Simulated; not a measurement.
# Au4Ga8, PBE: a self-consistent calculation at fixed positions

Program: an electronic-structure code (development build), plane waves with its own PAW datasets. The cell is strained, with displaced atoms. It was generated, and needn't be a real material.

## Input

Lengths are in Å, energies in eV and positions fractional. Keys for the starting density, mixing and convergence are left out.

```yaml
crystal:
  lattice:
    - [-5.886293, -0.046568, -0.013555]
    - [0.013555, 0.088061, 5.878296]
    - [2.996491, 5.931843, 3.033987]
  atoms:
    - { symbol: Au, position: [0.993094, 0.014529, 0.985585] }
    - { symbol: Au, position: [0.492773, 0.493708, 0.983164] }
    - { symbol: Au, position: [0.759654, 0.784653, 0.525288] }
    - { symbol: Au, position: [0.216886, 0.237971, 0.499268] }
    - { symbol: Ga, position: [0.905132, 0.109199, 0.261691] }
    - { symbol: Ga, position: [0.377993, 0.622449, 0.234145] }
    - { symbol: Ga, position: [0.640788, 0.853465, 0.751247] }
    - { symbol: Ga, position: [0.131126, 0.40189, 0.737974] }
    - { symbol: Ga, position: [0.614616, 0.391473, 0.732082] }
    - { symbol: Ga, position: [0.140363, 0.899811, 0.732586] }
    - { symbol: Ga, position: [0.884617, 0.620619, 0.261751] }
    - { symbol: Ga, position: [0.358075, 0.101511, 0.240657] }
kpoints:
  mp_grid: { grid: [4, 4, 3], shift: [0.5, 0.0, 0.5] }
magnetization:
  spin_polarized: false
scf:
  occupations: { method: fermi_dirac }
  lower_state_search: "off"
hamiltonian:
  pseudopotentials: { kind: paw }
  xc: pbe
basis:
  ecutwfc: 420
```

## Result

- Free energy: -82860.5216 eV per cell, -6905.0435 eV per atom (its zero depends on the PAW datasets)
- Energy extrapolated to zero smearing: -82860.4702 eV per cell
- Valence electrons: 180
- k-points at the start of the run: 24
- Spin: not polarised

Electrons near each atom are the smooth valence density's integral over a sphere (radii in Å: Au 1.40, Ga 1.40). The spheres may overlap, only waves up to 11 Å⁻¹ are summed, and the values aren't ionic charges.

| Atom | Electrons |
|---|---|
| Au 1 | 18.35 |
| Au 2 | 18.33 |
| Au 3 | 18.39 |
| Au 4 | 18.43 |
| Ga 5 | 12.45 |
| Ga 6 | 12.08 |
| Ga 7 | 12.54 |
| Ga 8 | 12.38 |
| Ga 9 | 12.27 |
| Ga 10 | 12.68 |
| Ga 11 | 12.19 |
| Ga 12 | 12.33 |

Long-wave Fourier components of the smooth valence density, as the integral over the cell of the density times exp(-iG·r), in electrons:

| h k l | d, Å | Re | Im |
|---|---|---|---|
| 0 0 1 | 5.862 | -3.15 | 5.76 |
| 0 1 1 | 5.317 | -6.92 | -3.80 |
| 1 0 -1 | 5.294 | -2.67 | 1.82 |
| 1 0 0 | 5.227 | 6.04 | -3.30 |
| 0 1 0 | 5.191 | 4.10 | 1.27 |
| 1 -1 -1 | 4.167 | 0.79 | -6.61 |
| 1 1 0 | 4.150 | 1.27 | -4.04 |
| 1 -1 -2 | 3.450 | 47.5 | 4.67 |
| 1 1 1 | 3.403 | 46.8 | 0.83 |
| 1 1 -1 | 3.371 | 51.4 | 0.48 |
| 1 -1 0 | 3.346 | 55.6 | 4.96 |
| 0 1 2 | 3.300 | 7.67 | -5.16 |
| 1 0 -2 | 3.280 | 3.10 | -0.36 |
| 1 0 1 | 3.232 | -9.49 | -4.30 |

This state isn't known to be the ground state.
